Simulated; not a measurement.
# Zn2C2O6, Hartree-Fock: a self-consistent calculation at fixed positions

Program: an electronic-structure code (development build), plane waves with its own PAW datasets. The cell is strained, with displaced atoms. It was generated, and needn't be a real material.

## Input

Lengths are in Å, energies in eV and positions fractional. Keys for the starting density, mixing and convergence are left out.

```yaml
crystal:
  lattice:
    - [4.552649, -0.002395, 0.008914]
    - [-2.278398, 3.94306, -0.002988]
    - [-2.26742, 1.316978, 4.914487]
  atoms:
    - { symbol: Zn, position: [0.987335, 0.995439, 0.993463] }
    - { symbol: Zn, position: [0.49734, 0.501078, 0.489515] }
    - { symbol: C, position: [0.250998, 0.755505, 0.742917] }
    - { symbol: C, position: [0.749401, 0.254996, 0.258674] }
    - { symbol: O, position: [0.518618, 0.744218, 0.749757] }
    - { symbol: O, position: [0.232438, 0.036034, 0.74168] }
    - { symbol: O, position: [0.967847, 0.481619, 0.745983] }
    - { symbol: O, position: [0.460171, 0.236389, 0.255456] }
    - { symbol: O, position: [0.754187, 0.978168, 0.24899] }
    - { symbol: O, position: [0.033392, 0.53557, 0.255853] }
kpoints:
  mp_grid: { grid: [3, 3, 3], shift: [0, 0, 0] }
magnetization:
  spin_polarized: false
scf:
  occupations: { method: fermi_dirac }
hamiltonian:
  pseudopotentials: { kind: paw }
  xc: hf
basis:
  ecutwfc: 420
```

## Result

The hybrid ran on the mesh above. Its free energy and density were then corrected to a 5×5×4 mesh, by adding the change that a PBE run showed between the two meshes.

- Free energy: -10410.4148 eV per cell, -1041.0415 eV per atom (its zero depends on the PAW datasets)
- Valence electrons: 68
- k-points at the start of the run: 14
- Spin: not polarised

Electrons near each atom are the smooth valence density's integral over a sphere (radii in Å: Zn 1.40, C 1.06, O 0.95). The spheres may overlap, only waves up to 11 Å⁻¹ are summed, and the values aren't ionic charges.

| Atom | Electrons |
|---|---|
| Zn 1 | 11.54 |
| Zn 2 | 11.59 |
| C 3 | 6.07 |
| C 4 | 5.91 |
| O 5 | 6.22 |
| O 6 | 6.10 |
| O 7 | 6.17 |
| O 8 | 6.16 |
| O 9 | 6.13 |
| O 10 | 6.14 |

Long-wave Fourier components of the smooth valence density, as the integral over the cell of the density times exp(-iG·r), in electrons:

| h k l | d, Å | Re | Im |
|---|---|---|---|
| 0 0 1 | 4.918 | -1.06 | -0.23 |
| 1 0 0 | 3.811 | 0.65 | -0.11 |
| 1 -1 -1 | 3.808 | 0.26 | 0.15 |
| 0 1 0 | 3.808 | 0.24 | 0.43 |
| 1 -1 0 | 3.483 | 7.81 | 0.25 |
| 0 1 1 | 3.478 | 7.34 | 0.73 |
| 1 0 -1 | 3.470 | 7.47 | -0.08 |
| 1 0 1 | 2.698 | 24.2 | 2.16 |
| 0 1 -1 | 2.692 | 24.8 | 0.07 |
| 1 -1 -2 | 2.690 | 24.2 | -0.59 |
| 0 0 2 | 2.459 | -11.4 | 1.55 |
| 1 -1 1 | 2.366 | 0.34 | 0.96 |
| 0 1 2 | 2.363 | 0.22 | -0.71 |
| 1 0 -2 | 2.358 | 0.02 | 1.52 |

This state isn't known to be the ground state.
